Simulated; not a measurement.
# Ag2Cs2F8, a composed functional: a self-consistent calculation at fixed positions

Program: an electronic-structure code (development build), plane waves with its own PAW datasets. The cell is a known structure type with other elements put in, then strained and with its atoms displaced. It was generated, and needn't be a real material.

## Input

Lengths are in Å, energies in eV and positions fractional. Keys for the starting density, mixing and convergence are left out.

```yaml
crystal:
  lattice:
    - [0.036828, 6.02026, 0.006063]
    - [6.047885, 0.036828, 0.113491]
    - [2.935117, 3.022815, -5.671833]
  atoms:
    - { symbol: Ag, position: [0.49772, 0.992877, 0.006507] }
    - { symbol: Ag, position: [0.00915, 0.487052, 0.000604] }
    - { symbol: Cs, position: [0.25543, 0.261941, 0.501075] }
    - { symbol: Cs, position: [0.733897, 0.757352, 0.505238] }
    - { symbol: F, position: [0.796568, 0.295166, 0.760086] }
    - { symbol: F, position: [0.290957, 0.456727, 0.774883] }
    - { symbol: F, position: [0.455303, 0.957297, 0.759265] }
    - { symbol: F, position: [0.956755, 0.776906, 0.776696] }
    - { symbol: F, position: [0.720562, 0.535019, 0.244466] }
    - { symbol: F, position: [0.226881, 0.718648, 0.235032] }
    - { symbol: F, position: [0.050135, 0.220407, 0.250925] }
    - { symbol: F, position: [0.546327, 0.056393, 0.222693] }
kpoints:
  mp_grid: { grid: [4, 4, 3], shift: [0.5, 0.5, 0.5] }
magnetization:
  spin_polarized: false
scf:
  occupations: { method: fermi_dirac }
  lower_state_search: "off"
hamiltonian:
  pseudopotentials: { kind: paw }
  xc: { exchange: { pbe: 0.59, slater: 0.41 }, correlation: lyp }
basis:
  ecutwfc: 420
```

## Result

- Free energy: -32561.0770 eV per cell, -2713.4231 eV per atom (its zero depends on the PAW datasets)
- Energy extrapolated to zero smearing: -32561.0758 eV per cell
- Valence electrons: 112
- k-points at the start of the run: 24
- Spin: not polarised

Electrons near each atom are the smooth valence density's integral over a sphere (radii in Å: Ag 1.40, Cs 1.40, F 0.96). The spheres may overlap, only waves up to 11 Å⁻¹ are summed, and the values aren't ionic charges.

| Atom | Electrons |
|---|---|
| Ag 1 | 18.46 |
| Ag 2 | 18.55 |
| Cs 3 | 6.76 |
| Cs 4 | 6.75 |
| F 5 | 6.60 |
| F 6 | 6.71 |
| F 7 | 6.66 |
| F 8 | 6.63 |
| F 9 | 6.65 |
| F 10 | 6.65 |
| F 11 | 6.64 |
| F 12 | 6.69 |

Long-wave Fourier components of the smooth valence density, as its integral over the cell times exp(-iG·r), in electrons:

| h k l | d, Å | Re | Im |
|---|---|---|---|
| 0 0 1 | 5.729 | 24.9 | -0.53 |
| 0 1 0 | 5.431 | -1.19 | -1.31 |
| 1 0 0 | 5.333 | -0.89 | -1.45 |
| 1 0 1 | 5.325 | -0.01 | -0.61 |
| 0 1 1 | 5.265 | -0.72 | -0.60 |
| 1 1 1 | 4.292 | -32.5 | 0.49 |
| 1 -1 0 | 4.240 | -33.3 | 2.80 |
| 1 1 0 | 3.481 | -35.8 | -1.68 |
| 1 -1 1 | 3.450 | -35.9 | 2.08 |
| 1 1 2 | 3.390 | -35.3 | 2.50 |
| 1 -1 -1 | 3.368 | -35.2 | 0.36 |
| 0 1 -1 | 3.285 | 1.13 | 0.93 |
| 1 0 -1 | 3.227 | 0.22 | -2.11 |
| 1 0 2 | 3.222 | 0.23 | 2.89 |

This state isn't known to be the ground state.
